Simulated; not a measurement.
# Sc4, r2SCAN: a self-consistent calculation at fixed positions

Program: an electronic-structure code (development build), plane waves with its own PAW datasets. The cell is strained, with displaced atoms. It was generated, and needn't be a real material.

## Input

Lengths are in Å, energies in eV and positions fractional. Keys for the starting density, mixing and convergence are left out.

```yaml
crystal:
  lattice:
    - [4.954218, 2.783467, -0.017958]
    - [-1.744263, 2.9443, -0.014026]
    - [-0.003133, -0.027618, 5.340935]
  atoms:
    - { symbol: Sc, position: [0.185196, 0.5052, 0.194432] }
    - { symbol: Sc, position: [0.629512, 0.033456, 0.233813] }
    - { symbol: Sc, position: [0.317772, 0.016064, 0.750098] }
    - { symbol: Sc, position: [0.84334, 0.462245, 0.770647] }
kpoints:
  mp_grid: { grid: [3, 5, 4], shift: [0.0, 0.0, 0.0] }
magnetization:
  spin_polarized: false
scf:
  occupations: { method: fermi_dirac }
  lower_state_search: "off"
hamiltonian:
  pseudopotentials: { kind: paw }
  xc: r2scan
basis:
  ecutwfc: 500
```

## Result

- Free energy: -8561.7630 eV per cell, -2140.4407 eV per atom (its zero depends on the PAW datasets)
- Energy extrapolated to zero smearing: -8561.6249 eV per cell
- Valence electrons: 44
- k-points at the start of the run: 31
- Spin: not polarised

Electrons near each atom are the smooth valence density's integral over a sphere (radii in Å: Sc 1.40). The spheres may overlap, only waves up to 11 Å⁻¹ are summed, and the values aren't ionic charges.

| Atom | Electrons |
|---|---|
| Sc 1 | 9.48 |
| Sc 2 | 9.42 |
| Sc 3 | 9.46 |
| Sc 4 | 9.41 |

Long-wave Fourier components of the smooth valence density, as its integral over the cell times exp(-iG·r), in electrons:

| h k l | d, Å | Re | Im |
|---|---|---|---|
| 1 0 0 | 5.681 | -1.40 | -2.52 |
| 0 0 1 | 5.341 | 5.22 | 0.51 |
| 1 0 -1 | 3.904 | 1.46 | -4.47 |
| 1 0 1 | 3.879 | 0.63 | 2.36 |
| 0 1 0 | 3.421 | 0.00 | -3.51 |
| 1 -1 0 | 2.961 | -14.1 | -0.95 |
| 1 1 0 | 2.901 | -10.5 | -0.11 |
| 0 1 -1 | 2.892 | -3.14 | -0.19 |
| 0 1 1 | 2.870 | -1.25 | -0.33 |
| 2 0 0 | 2.841 | -10.6 | -0.31 |
| 0 0 2 | 2.670 | -20.8 | -3.27 |
| 1 -1 1 | 2.594 | 14.7 | 2.44 |
| 1 -1 -1 | 2.585 | -18.3 | 0.59 |
| 1 1 -1 | 2.561 | -20.2 | 1.43 |

This state isn't known to be the ground state.
